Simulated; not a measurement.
# La2Mg4, a composed functional: a self-consistent calculation at fixed positions

Program: an electronic-structure code (development build), plane waves with its own PAW datasets. The cell is a known structure type with other elements put in, at an estimated volume. It was generated, and needn't be a real material.

## Input

Lengths are in Å, energies in eV and positions fractional. Keys for the starting density, mixing and convergence are left out.

```yaml
crystal:
  lattice:
    - [0.0, 4.404293, 4.404293]
    - [4.404293, 0.0, 4.404293]
    - [4.404293, 4.404293, 0.0]
  atoms:
    - { symbol: La, position: [0.0, 0.0, 0.0] }
    - { symbol: La, position: [0.25, 0.25, 0.25] }
    - { symbol: Mg, position: [0.625, 0.625, 0.625] }
    - { symbol: Mg, position: [0.125, 0.625, 0.625] }
    - { symbol: Mg, position: [0.625, 0.625, 0.125] }
    - { symbol: Mg, position: [0.625, 0.125, 0.625] }
kpoints:
  mp_grid: { grid: [2, 2, 2], shift: [0, 0, 0] }
magnetization:
  spin_polarized: false
scf:
  occupations: { method: gaussian, width: 0.0211 }
hamiltonian:
  pseudopotentials: { kind: paw }
  xc:
    exchange: pbe
    correlation: pbe
    exx: { coeff: 0.231, omega: 0.123 }
basis:
  ecutwfc: 420
```

## Result

The hybrid ran on the mesh above. Its free energy and density were then corrected to a 4×4×4 mesh, by adding the change that a PBE run showed between the two meshes.

- Free energy: -20205.5624 eV per cell, -3367.5937 eV per atom (its zero depends on the PAW datasets)
- Valence electrons: 62
- k-points at the start of the run: 3
- Spin: not polarised

Electrons near each atom are the smooth valence density's integral over a sphere (radii in Å: La 1.40, Mg 1.40). The spheres may overlap, only waves up to 11 Å⁻¹ are summed, and the values aren't ionic charges.

| Atom | Electrons |
|---|---|
| La 1 | 8.13 |
| La 2 | 8.13 |
| Mg 3 | 8.93 |
| Mg 4 | 8.93 |
| Mg 5 | 8.93 |
| Mg 6 | 8.93 |

Long-wave Fourier components of the smooth valence density, as its integral over the cell times exp(-iG·r), in electrons:

| h k l | d, Å | Re | Im |
|---|---|---|---|
| 0 0 1 | 5.086 | -4.85 | 4.85 |
| 0 1 0 | 5.086 | -4.85 | 4.85 |
| 1 0 0 | 5.086 | -4.85 | 4.85 |
| 1 1 1 | 5.086 | -4.85 | -4.85 |
| 0 1 -1 | 3.114 | 8.20 | 0.00 |
| 1 0 -1 | 3.114 | 8.20 | 0.00 |
| 1 1 2 | 3.114 | 8.20 | 0.00 |
| 1 2 1 | 3.114 | 8.20 | 0.00 |
| 1 -1 0 | 3.114 | 8.20 | 0.00 |
| 2 1 1 | 3.114 | 8.20 | 0.00 |
| 0 1 2 | 2.656 | 12.6 | 12.6 |
| 0 2 1 | 2.656 | 12.6 | 12.6 |
| 1 0 2 | 2.656 | 12.6 | 12.6 |
| 1 1 -1 | 2.656 | 12.6 | -12.6 |

This state isn't known to be the ground state.
